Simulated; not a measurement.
# K2NaF6Mo, PBE: a self-consistent calculation at fixed positions

Program: an electronic-structure code (development build), plane waves with its own PAW datasets. The cell is strained, with displaced atoms. It was generated, and needn't be a real material.

## Input

Lengths are in Å, energies in eV and positions fractional. Keys for the starting density, mixing and convergence are left out.

```yaml
crystal:
  lattice:
    - [0.035767, 4.465946, 4.098908]
    - [4.157226, 0.050114, 4.084561]
    - [4.099709, 4.394082, 0.107631]
  atoms:
    - { symbol: K, position: [0.283706, 0.192982, 0.254853] }
    - { symbol: K, position: [0.750397, 0.753899, 0.748538] }
    - { symbol: Na, position: [0.474399, 0.517451, 0.529538] }
    - { symbol: F, position: [0.785198, 0.183482, 0.244609] }
    - { symbol: F, position: [0.269904, 0.768569, 0.224838] }
    - { symbol: F, position: [0.228961, 0.694278, 0.799222] }
    - { symbol: F, position: [0.761536, 0.216464, 0.746798] }
    - { symbol: F, position: [0.269076, 0.243236, 0.723116] }
    - { symbol: F, position: [0.761504, 0.775058, 0.205681] }
    - { symbol: Mo, position: [0.998751, 0.02128, 0.998702] }
kpoints:
  mp_grid: { grid: [4, 4, 4], shift: [0.0, 0.0, 0.0] }
magnetization:
  spin_polarized: false
scf:
  occupations: { method: fermi_dirac }
  lower_state_search: "off"
hamiltonian:
  pseudopotentials: { kind: paw }
  xc: pbe
basis:
  ecutwfc: 420
```

## Result

- Free energy: -14374.1313 eV per cell, -1437.4131 eV per atom (its zero depends on the PAW datasets)
- Energy extrapolated to zero smearing: -14373.9761 eV per cell
- Valence electrons: 83
- k-points at the start of the run: 36
- Spin: not polarised

Electrons near each atom are the smooth valence density's integral over a sphere (radii in Å: K 1.40, Na 1.40, F 0.96, Mo 1.40). The spheres may overlap, only waves up to 11 Å⁻¹ are summed, and the values aren't ionic charges.

| Atom | Electrons |
|---|---|
| K 1 | 7.84 |
| K 2 | 7.83 |
| Na 3 | 9.07 |
| F 4 | 6.90 |
| F 5 | 6.70 |
| F 6 | 6.74 |
| F 7 | 6.70 |
| F 8 | 6.76 |
| F 9 | 6.76 |
| Mo 10 | 13.56 |

Long-wave Fourier components of the smooth valence density, as the integral over the cell of the density times exp(-iG·r), in electrons:

| h k l | d, Å | Re | Im |
|---|---|---|---|
| 1 1 1 | 4.898 | 1.08 | -0.09 |
| 1 0 0 | 4.836 | 3.22 | -1.17 |
| 0 1 0 | 4.822 | 9.19 | 0.19 |
| 0 0 1 | 4.729 | 6.50 | 1.58 |
| 1 0 1 | 4.404 | 17.0 | 0.95 |
| 0 1 1 | 4.110 | 17.5 | -4.54 |
| 1 1 0 | 4.036 | 16.0 | 3.79 |
| 2 1 1 | 3.019 | 13.3 | 1.43 |
| 1 -1 0 | 3.013 | 13.7 | 5.94 |
| 1 1 2 | 2.996 | 13.0 | -1.46 |
| 0 1 -1 | 2.933 | 11.9 | 10.0 |
| 1 2 1 | 2.913 | 13.5 | -6.73 |
| 1 0 -1 | 2.847 | 13.4 | 1.72 |
| 2 1 2 | 2.640 | 0.37 | 0.32 |

This state isn't known to be the ground state.
